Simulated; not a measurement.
# Mg2Sb2Ca, r2SCAN with spin-orbit coupling: a self-consistent calculation at fixed positions

Program: an electronic-structure code (development build), plane waves with its own PAW datasets. The cell is a known structure type with other elements put in, at an estimated volume. It was generated, and needn't be a real material.

## Input

Lengths are in Å, energies in eV and positions fractional. Keys for the starting density, mixing and convergence are left out.

```yaml
crystal:
  lattice:
    - [4.607858, 0.0, 0.0]
    - [-2.303929, 3.990523, 0.0]
    - [0.0, 0.0, 7.676495]
  atoms:
    - { symbol: Mg, position: [0.3333, 0.6667, 0.6286] }
    - { symbol: Mg, position: [0.6667, 0.3333, 0.3714] }
    - { symbol: Sb, position: [0.3333, 0.6667, 0.2571] }
    - { symbol: Sb, position: [0.6667, 0.3333, 0.7429] }
    - { symbol: Ca, position: [0.0, 0.0, 0.0] }
kpoints:
  mp_grid: { grid: [5, 5, 3], shift: [0.0, 0.0, 0.5] }
magnetization:
  noncollinear: true
  spin_orbit: true
scf:
  occupations: { method: cold, width: 0.0691 }
hamiltonian:
  pseudopotentials: { kind: paw_fr }
  xc: r2scan
basis:
  ecutwfc: 500
```

## Result

- Free energy: -18654.7848 eV per cell, -3730.9570 eV per atom (its zero depends on the PAW datasets)
- Energy extrapolated to zero smearing: -18654.7848 eV per cell
- Valence electrons: 60
- k-points at the start of the run: 24
- Spin: spinor wavefunctions, with every site's spin moment under 0.01 μB

Electrons near each atom are the smooth valence density's integral over a sphere (radii in Å: Mg 1.40, Sb 1.40, Ca 1.40). The spheres may overlap, only waves up to 11 Å⁻¹ are summed, and the values aren't ionic charges.

| Atom | Electrons |
|---|---|
| Mg 1 | 8.92 |
| Mg 2 | 8.92 |
| Sb 3 | 13.34 |
| Sb 4 | 13.34 |
| Ca 5 | 8.31 |

Long-wave Fourier components of the smooth valence density, as its integral over the cell times exp(-iG·r), in electrons:

| h k l | d, Å | Re | Im |
|---|---|---|---|
| 0 0 1 | 7.676 | -5.19 | 0.00 |
| 1 0 0 | 3.990 | -12.1 | 0.00 |
| 0 1 0 | 3.990 | -12.1 | 0.00 |
| 1 -1 0 | 3.990 | -12.1 | 0.00 |
| 0 0 2 | 3.838 | -15.5 | 0.00 |
| 1 0 1 | 3.541 | 3.80 | 0.00 |
| 1 0 -1 | 3.541 | 20.1 | 0.00 |
| 0 1 1 | 3.541 | 20.1 | 0.00 |
| 0 1 -1 | 3.541 | 3.80 | 0.00 |
| 1 -1 1 | 3.541 | 20.1 | 0.00 |
| 1 -1 -1 | 3.541 | 3.81 | 0.00 |
| 0 1 2 | 2.766 | 24.2 | 0.00 |
| 0 1 -2 | 2.766 | 3.24 | 0.00 |
| 1 0 2 | 2.766 | 3.24 | 0.00 |

This state isn't known to be the ground state.
